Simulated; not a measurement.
# Cl2B2N2H10, a composed functional: a self-consistent calculation at fixed positions

Program: an electronic-structure code (development build), plane waves with its own PAW datasets. The cell is a known structure type with other elements put in, at an estimated volume, with no exact symmetry. It was generated, and needn't be a real material.

## Input

Lengths are in Å, energies in eV and positions fractional. Keys for the starting density, mixing and convergence are left out.

```yaml
crystal:
  lattice:
    - [3.40743902, 3.00656183, -0.01140802]
    - [3.39983233, -2.99795362, -0.00316693]
    - [0.01803034, 0.01153611, -8.4373743]
  atoms:
    - { symbol: Cl, position: [0.668606, 0.327814, 0.152081] }
    - { symbol: Cl, position: [0.323846, 0.667715, 0.66347] }
    - { symbol: B, position: [0.861516, 0.153002, 0.972173] }
    - { symbol: B, position: [0.134193, 0.85134, 0.483438] }
    - { symbol: "N", position: [0.111512, 0.899013, 0.044829] }
    - { symbol: "N", position: [0.900473, 0.113975, 0.544683] }
    - { symbol: H, position: [0.965449, 0.316873, 0.922847] }
    - { symbol: H, position: [0.035478, 0.686641, 0.414562] }
    - { symbol: H, position: [0.69736, 0.005553, 0.899607] }
    - { symbol: H, position: [0.318309, 0.981083, 0.409344] }
    - { symbol: H, position: [0.219641, 0.787929, 0.95209] }
    - { symbol: H, position: [0.786356, 0.214615, 0.467442] }
    - { symbol: H, position: [0.997126, 0.737031, 0.127673] }
    - { symbol: H, position: [0.008789, 0.242738, 0.629518] }
    - { symbol: H, position: [0.252664, 0.973043, 0.123164] }
    - { symbol: H, position: [0.732449, 0.021467, 0.609517] }
kpoints:
  mp_grid: { grid: [4, 4, 2], shift: [0.5, 0.0, 0.0] }
magnetization:
  spin_polarized: false
scf:
  occupations: { method: fermi_dirac, width: 0.1029 }
  lower_state_search: "off"
hamiltonian:
  pseudopotentials: { kind: paw }
  xc: { exchange: r2scan, correlation: pbe }
basis:
  ecutwfc: 500
```

## Result

- Free energy: -3417.2736 eV per cell, -213.5796 eV per atom (its zero depends on the PAW datasets)
- Energy extrapolated to zero smearing: -3417.2736 eV per cell
- Valence electrons: 40
- k-points at the start of the run: 16
- Spin: not polarised

Electrons near each atom are the smooth valence density's integral over a sphere (radii in Å: Cl 1.28, B 1.15, N 1.02, H 0.66). The spheres may overlap, only waves up to 11 Å⁻¹ are summed, and the values aren't ionic charges.

| Atom | Electrons |
|---|---|
| Cl 1 | 6.36 |
| Cl 2 | 6.35 |
| B 3 | 3.74 |
| B 4 | 3.72 |
| N 5 | 5.48 |
| N 6 | 5.64 |
| H 7 | 0.98 |
| H 8 | 0.91 |
| H 9 | 0.79 |
| H 10 | 0.78 |
| H 11 | 0.94 |
| H 12 | 1.16 |
| H 13 | 0.70 |
| H 14 | 0.83 |
| H 15 | 0.97 |
| H 16 | 0.87 |

Long-wave Fourier components of the smooth valence density, as its integral over the cell times exp(-iG·r), in electrons:

| h k l | d, Å | Re | Im |
|---|---|---|---|
| 0 0 1 | 8.437 | 0.31 | 0.45 |
| 1 0 0 | 4.509 | 7.19 | -0.32 |
| 0 1 0 | 4.497 | 6.76 | -0.27 |
| 0 0 2 | 4.219 | 9.61 | -11.4 |
| 1 0 1 | 3.985 | 3.24 | 2.25 |
| 0 1 1 | 3.970 | -3.56 | -2.01 |
| 1 0 -1 | 3.969 | -3.92 | 1.86 |
| 0 1 -1 | 3.967 | 3.42 | -1.82 |
| 1 1 0 | 3.404 | 19.3 | -0.30 |
| 1 1 1 | 3.161 | 0.11 | -0.16 |
| 1 1 -1 | 3.152 | 0.29 | -0.68 |
| 1 0 2 | 3.088 | 8.37 | 0.99 |
| 0 1 2 | 3.078 | 7.77 | 0.16 |
| 0 1 -2 | 3.076 | 8.46 | -1.44 |

This state isn't known to be the ground state.
